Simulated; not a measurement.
# Bi2Sb2O4Br2, r2SCAN: a self-consistent calculation at fixed positions

Program: an electronic-structure code (development build), plane waves with its own PAW datasets. The cell is a slab in vacuum. It was generated, and needn't be a real material.

## Input

Lengths are in Å, energies in eV and positions fractional. Keys for the starting density, mixing and convergence are left out.

```yaml
crystal:
  lattice:
    - [9.082515, 0.0, 0.0]
    - [1.886087, -5.58823, 0.0]
    - [0.0, 0.0, 20.46098325]
  atoms:
    - { symbol: Bi, position: [0.642057, 0.142423, 0.58457519] }
    - { symbol: Bi, position: [0.153482, 0.388484, 0.57499966] }
    - { symbol: Sb, position: [0.986507, 0.000404, 0.45859631] }
    - { symbol: Sb, position: [0.333071, 0.825801, 0.48976162] }
    - { symbol: O, position: [0.182432, 0.139546, 0.47528661] }
    - { symbol: O, position: [0.396105, 0.590696, 0.57248137] }
    - { symbol: O, position: [0.167506, 0.702239, 0.48848742] }
    - { symbol: O, position: [0.364201, 0.029786, 0.57669859] }
    - { symbol: Br, position: [0.777043, 0.616765, 0.5280069] }
    - { symbol: Br, position: [0.561839, 0.244645, 0.41542481] }
kpoints:
  mp_grid: { grid: [2, 3, 1], shift: [0.5, 0.0, 0.0] }
magnetization:
  spin_polarized: false
scf:
  occupations: { method: cold, width: 0.0532 }
  lower_state_search: "off"
hamiltonian:
  pseudopotentials: { kind: paw }
  xc: r2scan
efield:
  axis: 3
  dipole_correction: true
basis:
  ecutwfc: 500
```

## Result

- Free energy: -45672.9327 eV per cell, -4567.2933 eV per atom (its zero depends on the PAW datasets)
- Energy extrapolated to zero smearing: -45672.9327 eV per cell
- Valence electrons: 98
- k-points at the start of the run: 3
- Spin: not polarised

Electrons near each atom are the smooth valence density's integral over a sphere (radii in Å: Bi 1.40, Sb 1.40, O 0.95, Br 1.40). The spheres may overlap, only waves up to 11 Å⁻¹ are summed, and the values aren't ionic charges.

| Atom | Electrons |
|---|---|
| Bi 1 | 12.40 |
| Bi 2 | 12.42 |
| Sb 3 | 12.90 |
| Sb 4 | 13.54 |
| O 5 | 5.68 |
| O 6 | 5.46 |
| O 7 | 5.77 |
| O 8 | 5.50 |
| Br 9 | 5.97 |
| Br 10 | 5.94 |

Long-wave Fourier components of the smooth valence density, as its integral over the cell times exp(-iG·r), in electrons:

| h k l | d, Å | Re | Im |
|---|---|---|---|
| 0 0 1 | 20.461 | -90.1 | 11.0 |
| 0 0 2 | 10.230 | 68.9 | -17.9 |
| 1 0 0 | 8.606 | -2.42 | -21.0 |
| 1 0 1 | 7.933 | 2.62 | 15.5 |
| 1 0 -1 | 7.933 | -1.14 | 25.7 |
| 0 0 3 | 6.820 | -41.4 | 18.3 |
| 1 0 2 | 6.585 | 0.53 | -9.92 |
| 1 0 -2 | 6.585 | 6.43 | -28.7 |
| 0 1 0 | 5.588 | 15.2 | -4.77 |
| 1 1 0 | 5.571 | 10.3 | 3.14 |
| 0 1 1 | 5.391 | -10.3 | -2.46 |
| 0 1 -1 | 5.391 | -18.5 | 6.66 |
| 1 1 1 | 5.375 | -13.8 | -9.37 |
| 1 1 -1 | 5.375 | -7.03 | 7.55 |

This state isn't known to be the ground state.
